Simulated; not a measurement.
# LaCsGa2, a composed functional: a self-consistent calculation at fixed positions

Program: an electronic-structure code (development build), plane waves with its own PAW datasets. The cell is a known structure type with other elements put in, then strained and with its atoms displaced. It was generated, and needn't be a real material.

## Input

Lengths are in Å, energies in eV and positions fractional. Keys for the starting density, mixing and convergence are left out.

```yaml
crystal:
  lattice:
    - [4.034269, 0.020263, 0.004382]
    - [-1.999586, 3.500022, -0.005959]
    - [-0.004027, -2.347717, 7.068082]
  atoms:
    - { symbol: La, position: [0.508911, 0.984822, 0.496093] }
    - { symbol: Cs, position: [0.016518, 0.004963, 0.002367] }
    - { symbol: Ga, position: [0.25747, 0.446327, 0.673994] }
    - { symbol: Ga, position: [0.789081, 0.541544, 0.349859] }
kpoints:
  mp_grid: { grid: [5, 5, 3], shift: [0.0, 0.0, 0.5] }
magnetization:
  spin_polarized: false
scf:
  occupations: { method: fermi_dirac }
  lower_state_search: "off"
hamiltonian:
  pseudopotentials: { kind: paw }
  xc: { exchange: { rpbe: 0.48, slater: 0.52 }, correlation: pbe }
basis:
  ecutwfc: 420
```

## Result

- Free energy: -19140.0864 eV per cell, -4785.0216 eV per atom (its zero depends on the PAW datasets)
- Energy extrapolated to zero smearing: -19140.0466 eV per cell
- Valence electrons: 46
- k-points at the start of the run: 38
- Spin: not polarised

Electrons near each atom are the smooth valence density's integral over a sphere (radii in Å: La 1.40, Cs 1.40, Ga 1.40). The spheres may overlap, only waves up to 11 Å⁻¹ are summed, and the values aren't ionic charges.

| Atom | Electrons |
|---|---|
| La 1 | 8.83 |
| Cs 2 | 6.71 |
| Ga 3 | 12.23 |
| Ga 4 | 12.40 |

Long-wave Fourier components of the smooth valence density, as its integral over the cell times exp(-iG·r), in electrons:

| h k l | d, Å | Re | Im |
|---|---|---|---|
| 0 0 1 | 7.066 | -14.5 | 0.62 |
| 0 0 2 | 3.533 | 0.29 | 1.48 |
| 1 0 0 | 3.466 | 0.79 | -0.39 |
| 0 1 -1 | 3.464 | 3.78 | 0.13 |
| 1 -1 0 | 3.435 | 2.75 | -0.28 |
| 1 0 -1 | 3.334 | -8.86 | 0.55 |
| 0 1 0 | 3.330 | -9.97 | -0.38 |
| 1 -1 1 | 3.312 | -9.11 | 3.69 |
| 0 1 -2 | 2.929 | 18.8 | 2.50 |
| 1 0 1 | 2.929 | 20.5 | -3.59 |
| 1 -1 -1 | 2.906 | 19.4 | -2.23 |
| 1 0 -2 | 2.704 | 13.5 | 0.23 |
| 0 1 1 | 2.701 | 11.9 | -0.98 |
| 1 -1 2 | 2.695 | 11.7 | -4.29 |

This state isn't known to be the ground state.
